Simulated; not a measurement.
# Fe6Nb4Sn6, r2SCAN: a self-consistent calculation at fixed positions

Program: an electronic-structure code (development build), plane waves with its own PAW datasets. The cell is a known structure type with other elements put in, then strained and with its atoms displaced. It was generated, and needn't be a real material.

## Input

Lengths are in Å, energies in eV and positions fractional. Keys for the starting density, mixing and convergence are left out.

```yaml
crystal:
  lattice:
    - [5.077742, 0.062495, -0.121196]
    - [-1.26243, 6.66668, 0.050816]
    - [-2.452886, -2.07115, 7.56487]
  atoms:
    - { symbol: Fe, position: [0.062645, 0.295404, 0.448446] }
    - { symbol: Fe, position: [0.973699, 0.662896, 0.63848] }
    - { symbol: Fe, position: [0.092846, 0.322064, 0.021649] }
    - { symbol: Fe, position: [0.873528, 0.65844, 0.957728] }
    - { symbol: Fe, position: [0.360622, 0.043988, 0.240911] }
    - { symbol: Fe, position: [0.650658, 0.01362, 0.758603] }
    - { symbol: Nb, position: [0.048053, 0.666002, 0.287706] }
    - { symbol: Nb, position: [0.922877, 0.319397, 0.712986] }
    - { symbol: Nb, position: [0.381684, 0.685981, 0.044593] }
    - { symbol: Nb, position: [0.556747, 0.306224, 0.964828] }
    - { symbol: Sn, position: [0.30012, 0.053696, 0.553126] }
    - { symbol: Sn, position: [0.705401, 0.965733, 0.463679] }
    - { symbol: Sn, position: [0.559147, 0.420615, 0.353211] }
    - { symbol: Sn, position: [0.466317, 0.605614, 0.654417] }
    - { symbol: Sn, position: [0.788203, 0.036438, 0.090392] }
    - { symbol: Sn, position: [0.162557, 0.993244, 0.878821] }
kpoints:
  mp_grid: { grid: [4, 3, 3], shift: [0.0, 0.5, 0.0] }
magnetization:
  spin_polarized: false
scf:
  occupations: { method: fermi_dirac }
  lower_state_search: "off"
hamiltonian:
  pseudopotentials: { kind: paw }
  xc: r2scan
basis:
  ecutwfc: 500
```

## Result

- Free energy: -81389.6602 eV per cell, -5086.8538 eV per atom (its zero depends on the PAW datasets)
- Energy extrapolated to zero smearing: -81389.3852 eV per cell
- Valence electrons: 232
- k-points at the start of the run: 19
- Spin: not polarised

Electrons near each atom are the smooth valence density's integral over a sphere (radii in Å: Fe 1.40, Nb 1.40, Sn 1.40). The spheres may overlap, only waves up to 11 Å⁻¹ are summed, and the values aren't ionic charges.

| Atom | Electrons |
|---|---|
| Fe 1 | 16.05 |
| Fe 2 | 15.98 |
| Fe 3 | 16.29 |
| Fe 4 | 16.05 |
| Fe 5 | 16.09 |
| Fe 6 | 16.72 |
| Nb 7 | 11.19 |
| Nb 8 | 11.62 |
| Nb 9 | 11.41 |
| Nb 10 | 11.68 |
| Sn 11 | 13.03 |
| Sn 12 | 12.80 |
| Sn 13 | 12.48 |
| Sn 14 | 12.54 |
| Sn 15 | 12.69 |
| Sn 16 | 12.85 |

Long-wave Fourier components of the smooth valence density, as its integral over the cell times exp(-iG·r), in electrons:

| h k l | d, Å | Re | Im |
|---|---|---|---|
| 0 0 1 | 7.511 | 5.03 | 11.5 |
| 0 1 0 | 6.453 | 11.2 | -10.5 |
| 0 1 -1 | 5.676 | 7.71 | 2.56 |
| 1 0 -1 | 4.828 | 19.4 | -6.09 |
| 1 0 0 | 4.652 | 13.5 | 1.36 |
| 0 1 1 | 4.367 | -10.0 | 1.42 |
| 1 -1 0 | 4.325 | -12.4 | -0.87 |
| 1 -1 -1 | 4.054 | 7.88 | 0.44 |
| 0 0 2 | 3.755 | 20.4 | -3.35 |
| 1 1 -1 | 3.702 | 6.76 | 4.72 |
| 0 1 -2 | 3.688 | -26.6 | -12.7 |
| 1 0 -2 | 3.650 | 20.8 | -3.11 |
| 1 -1 1 | 3.502 | -3.01 | -5.42 |
| 1 0 1 | 3.430 | -10.9 | 10.8 |

This state isn't known to be the ground state.
